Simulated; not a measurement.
# Ga4YS, PBEsol with spin-orbit coupling: a self-consistent calculation at fixed positions

Program: an electronic-structure code (development build), plane waves with its own PAW datasets. The cell is a known structure type with other elements put in, then strained and with its atoms displaced. It was generated, and needn't be a real material.

## Input

Lengths are in Å, energies in eV and positions fractional. Keys for the starting density, mixing and convergence are left out.

```yaml
crystal:
  lattice:
    - [4.419271, 0.239549, -0.109554]
    - [-2.00218, 3.738207, 0.094259]
    - [-0.174391, 0.072571, 7.03995]
  atoms:
    - { symbol: Ga, position: [0.652849, 0.343863, 0.215516] }
    - { symbol: Ga, position: [0.635164, 0.329196, 0.778426] }
    - { symbol: Ga, position: [0.322564, 0.658143, 0.315112] }
    - { symbol: Ga, position: [0.342752, 0.675825, 0.710174] }
    - { symbol: "Y", position: [0.007233, 0.00174, 0.005757] }
    - { symbol: S, position: [0.011428, 0.9776, 0.495718] }
kpoints:
  mp_grid: { grid: [5, 5, 3], shift: [0.5, 0.0, 0.5] }
magnetization:
  noncollinear: true
  spin_orbit: true
scf:
  occupations: { method: methfessel_paxton, width: 0.0203 }
hamiltonian:
  pseudopotentials: { kind: paw_fr }
  xc: pbesol
basis:
  ecutwfc: 420
```

## Result

- Free energy: -19654.6543 eV per cell, -3275.7757 eV per atom (its zero depends on the PAW datasets)
- Energy extrapolated to zero smearing: -19654.6543 eV per cell
- Valence electrons: 69
- k-points at the start of the run: 38
- Spin: spinor wavefunctions, with every site's spin moment under 0.01 μB

Electrons near each atom are the smooth valence density's integral over a sphere (radii in Å: Ga 1.40, Y 1.40, S 1.32). The spheres may overlap, only waves up to 11 Å⁻¹ are summed, and the values aren't ionic charges.

| Atom | Electrons |
|---|---|
| Ga 1 | 12.08 |
| Ga 2 | 12.11 |
| Ga 3 | 11.98 |
| Ga 4 | 12.05 |
| Y 5 | 8.87 |
| S 6 | 5.09 |

Long-wave Fourier components of the smooth valence density, as its integral over the cell times exp(-iG·r), in electrons:

| h k l | d, Å | Re | Im |
|---|---|---|---|
| 0 0 1 | 7.032 | 1.13 | 0.23 |
| 1 0 0 | 4.007 | -12.5 | -2.23 |
| 0 1 0 | 3.840 | -10.5 | 0.61 |
| 1 -1 0 | 3.648 | -7.46 | -2.44 |
| 1 0 -1 | 3.533 | 3.12 | 11.0 |
| 0 0 2 | 3.516 | -24.1 | 1.48 |
| 1 0 1 | 3.432 | 3.91 | 5.99 |
| 0 1 1 | 3.406 | 3.57 | -8.08 |
| 0 1 -1 | 3.336 | 4.30 | -10.0 |
| 1 -1 -1 | 3.313 | 4.93 | -8.12 |
| 1 -1 1 | 3.169 | 3.96 | -8.50 |
| 1 0 -2 | 2.688 | 20.2 | -0.53 |
| 0 1 2 | 2.626 | 18.9 | 0.88 |
| 1 -1 -2 | 2.603 | 20.5 | 3.61 |

This state isn't known to be the ground state.
